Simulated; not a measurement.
# Au2Si2Eu, PBE: a self-consistent calculation at fixed positions

Program: an electronic-structure code (development build), plane waves with its own PAW datasets. The cell is a known structure type with other elements put in, then strained and with its atoms displaced. It was generated, and needn't be a real material.

## Input

Lengths are in Å, energies in eV and positions fractional. Keys for the starting density, mixing and convergence are left out.

```yaml
crystal:
  lattice:
    - [-0.008777, 4.487392, -0.028993]
    - [4.390849, -0.008777, 0.000867]
    - [2.190033, 2.272847, -5.173003]
  atoms:
    - { symbol: Au, position: [0.753243, 0.242001, 0.499289] }
    - { symbol: Au, position: [0.236493, 0.757892, 0.492223] }
    - { symbol: Si, position: [0.369561, 0.358982, 0.269331] }
    - { symbol: Si, position: [0.61001, 0.635244, 0.751607] }
    - { symbol: Eu, position: [0.993293, 0.956839, 0.005132] }
kpoints:
  mp_grid: { grid: [5, 5, 4], shift: [0.5, 0.0, 0.0] }
magnetization:
  spin_polarized: false
scf:
  occupations: { method: fermi_dirac }
  lower_state_search: "off"
hamiltonian:
  pseudopotentials: { kind: paw }
  xc: pbe
basis:
  ecutwfc: 420
```

## Result

- Free energy: -36332.6475 eV per cell, -7266.5295 eV per atom (its zero depends on the PAW datasets)
- Energy extrapolated to zero smearing: -36332.1971 eV per cell
- Valence electrons: 63
- k-points at the start of the run: 51
- Spin: not polarised

Electrons near each atom are the smooth valence density's integral over a sphere (radii in Å: Au 1.40, Si 1.40, Eu 1.40). The spheres may overlap, only waves up to 11 Å⁻¹ are summed, and the values aren't ionic charges.

| Atom | Electrons |
|---|---|
| Au 1 | 18.01 |
| Au 2 | 18.02 |
| Si 3 | 3.47 |
| Si 4 | 3.34 |
| Eu 5 | 14.67 |

Long-wave Fourier components of the smooth valence density, as its integral over the cell times exp(-iG·r), in electrons:

| h k l | d, Å | Re | Im |
|---|---|---|---|
| 0 0 1 | 5.159 | -18.6 | -1.27 |
| 1 0 1 | 4.134 | 7.31 | -0.01 |
| 1 0 0 | 4.095 | 10.6 | 0.37 |
| 0 1 0 | 4.041 | 10.4 | 3.19 |
| 0 1 1 | 4.040 | 7.94 | 2.97 |
| 1 -1 0 | 3.144 | -12.2 | -2.94 |
| 1 1 1 | 3.132 | -12.4 | 1.37 |
| 1 0 2 | 2.747 | 12.1 | -0.10 |
| 1 0 -1 | 2.713 | 9.08 | 0.78 |
| 0 1 -1 | 2.708 | 7.91 | 2.74 |
| 0 1 2 | 2.707 | 9.66 | 1.67 |
| 1 -1 1 | 2.696 | 29.0 | -1.01 |
| 1 1 2 | 2.688 | 29.2 | 3.93 |
| 1 -1 -1 | 2.674 | 29.3 | -1.55 |

This state isn't known to be the ground state.
